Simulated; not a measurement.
# CrS, a composed functional: a self-consistent calculation at fixed positions

Program: an electronic-structure code (development build), plane waves with its own PAW datasets. The cell is a known structure type with other elements put in, at an estimated volume. It was generated, and needn't be a real material.

## Input

Lengths are in Å, energies in eV and positions fractional. Keys for the starting density, mixing and convergence are left out.

```yaml
crystal:
  lattice:
    - [0.0, 2.393527, 2.393527]
    - [2.393527, 0.0, 2.393527]
    - [2.393527, 2.393527, 0.0]
  atoms:
    - { symbol: Cr, position: [0.5, 0.5, 0.5] }
    - { symbol: S, position: [0.0, 0.0, 0.0] }
kpoints:
  mp_grid: { grid: [4, 4, 4], shift: [0, 0, 0] }
magnetization:
  spin_polarized: false
scf:
  occupations: { method: fermi_dirac }
hamiltonian:
  pseudopotentials: { kind: paw }
  xc:
    exchange: pbe
    correlation: pbe
    exx: { coeff: 0.408, omega: 0.301 }
basis:
  ecutwfc: 420
```

## Result

The hybrid ran on the mesh above. Its free energy and density were then corrected to a 6×6×6 mesh, by adding the change that a PBE run showed between the two meshes.

- Free energy: -4276.9243 eV per cell, -2138.4622 eV per atom (its zero depends on the PAW datasets)
- Valence electrons: 20
- k-points at the start of the run: 8
- Spin: not polarised

Electrons near each atom are the smooth valence density's integral over a sphere (radii in Å: Cr 1.40, S 1.32). The spheres may overlap, only waves up to 11 Å⁻¹ are summed, and the values aren't ionic charges.

| Atom | Electrons |
|---|---|
| Cr 1 | 13.54 |
| S 2 | 5.71 |

Long-wave Fourier components of the smooth valence density, as the integral over the cell of the density times exp(-iG·r), in electrons:

| h k l | d, Å | Re | Im |
|---|---|---|---|
| 0 0 1 | 2.764 | -6.59 | 0.00 |
| 0 1 0 | 2.764 | -6.59 | 0.00 |
| 1 0 0 | 2.764 | -6.59 | 0.00 |
| 1 1 1 | 2.764 | -6.59 | 0.00 |
| 0 1 1 | 2.393 | 9.41 | 0.00 |
| 1 0 1 | 2.393 | 9.41 | 0.00 |
| 1 1 0 | 2.393 | 9.41 | 0.00 |
| 0 1 -1 | 1.692 | 5.65 | 0.00 |
| 1 0 -1 | 1.692 | 5.65 | 0.00 |
| 1 1 2 | 1.692 | 5.65 | 0.00 |
| 1 2 1 | 1.692 | 5.65 | 0.00 |
| 1 -1 0 | 1.692 | 5.65 | 0.00 |
| 2 1 1 | 1.692 | 5.65 | 0.00 |
| 0 1 2 | 1.443 | -4.30 | 0.00 |

A later search on this cell and these settings reached a state 849 meV per atom lower, so the state above isn't the ground state. Spin polarisation was switched off, and a magnetic state may lie much lower.
